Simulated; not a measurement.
# Co2F6K2, r2SCAN: a self-consistent calculation at fixed positions

Program: an electronic-structure code (development build), plane waves with its own PAW datasets. The cell is a known structure type with other elements put in, at an estimated volume. It was generated, and needn't be a real material.

## Input

Lengths are in Å, energies in eV and positions fractional. Keys for the starting density, mixing and convergence are left out.

```yaml
crystal:
  lattice:
    - [4.07192454, 0.0, 0.0]
    - [0.0, 4.07192454, 0.0]
    - [0.0, 0.0, 8.14384908]
  symmetry: { detect: false, time_reversal: true }
  atoms:
    - { symbol: Co, position: [0.0, 0.0, 0.0], spin: 3.0 }
    - { symbol: Co, position: [0.0, 0.0, 0.5], spin: -3.0 }
    - { symbol: F, position: [0.5, 0.0, 0.0] }
    - { symbol: F, position: [0.5, 0.0, 0.5] }
    - { symbol: F, position: [0.0, 0.5, 0.0] }
    - { symbol: F, position: [0.0, 0.5, 0.5] }
    - { symbol: F, position: [0.0, 0.0, 0.25] }
    - { symbol: F, position: [0.0, 0.0, 0.75] }
    - { symbol: K, position: [0.5, 0.5, 0.25] }
    - { symbol: K, position: [0.5, 0.5, 0.75] }
kpoints:
  mp_grid: { grid: [5, 5, 3], shift: [0.0, 0.0, 0.5] }
magnetization:
  spin_polarized: true
scf:
  occupations: { method: gaussian, width: 0.0361 }
hamiltonian:
  pseudopotentials: { kind: paw }
  xc: r2scan
basis:
  ecutwfc: 500
```

## Result

- Free energy: -18215.3164 eV per cell, -1821.5316 eV per atom (its zero depends on the PAW datasets)
- Energy extrapolated to zero smearing: -18215.3164 eV per cell
- Valence electrons: 94
- k-points at the start of the run: 38
- Spin: collinear
- Total spin moment of the cell: about 0.0 μB

Electrons near each atom are the smooth valence density's integral over a sphere (radii in Å: Co 1.39, F 0.96, K 1.40). The spheres may overlap, only waves up to 11 Å⁻¹ are summed, and the values aren't ionic charges. The spin moments are the program's own, from other spheres that don't overlap.

| Atom | Electrons | Spin moment, μB |
|---|---|---|
| Co 1 | 16.43 | 2.61 |
| Co 2 | 16.43 | -2.61 |
| F 3 | 6.76 | 0.06 |
| F 4 | 6.76 | -0.06 |
| F 5 | 6.76 | 0.06 |
| F 6 | 6.76 | -0.06 |
| F 7 | 6.76 | 0.00 |
| F 8 | 6.76 | 0.00 |
| K 9 | 7.85 | 0.00 |
| K 10 | 7.85 | 0.00 |

Long-wave Fourier components of the smooth valence density, as its integral over the cell times exp(-iG·r), in electrons:

| h k l | d, Å | Re | Im |
|---|---|---|---|
| 0 0 2 | 4.072 | 27.8 | 0.00 |
| 0 1 0 | 4.072 | 27.8 | 0.00 |
| 1 0 0 | 4.072 | 27.8 | 0.00 |
| 1 0 1 | 3.642 | 0.03 | 0.00 |
| 1 0 -1 | 3.642 | -0.03 | 0.00 |
| 0 1 2 | 2.879 | 23.3 | 0.00 |
| 0 1 -2 | 2.879 | 23.2 | 0.00 |
| 1 0 2 | 2.879 | 23.2 | 0.00 |
| 1 0 -2 | 2.879 | 23.2 | 0.00 |
| 1 1 0 | 2.879 | 23.2 | 0.00 |
| 1 -1 0 | 2.879 | 23.2 | 0.00 |
| 1 1 1 | 2.715 | 0.05 | 0.00 |
| 1 1 -1 | 2.715 | 0.04 | 0.00 |
| 1 -1 1 | 2.715 | -0.04 | 0.00 |

This state isn't known to be the ground state.
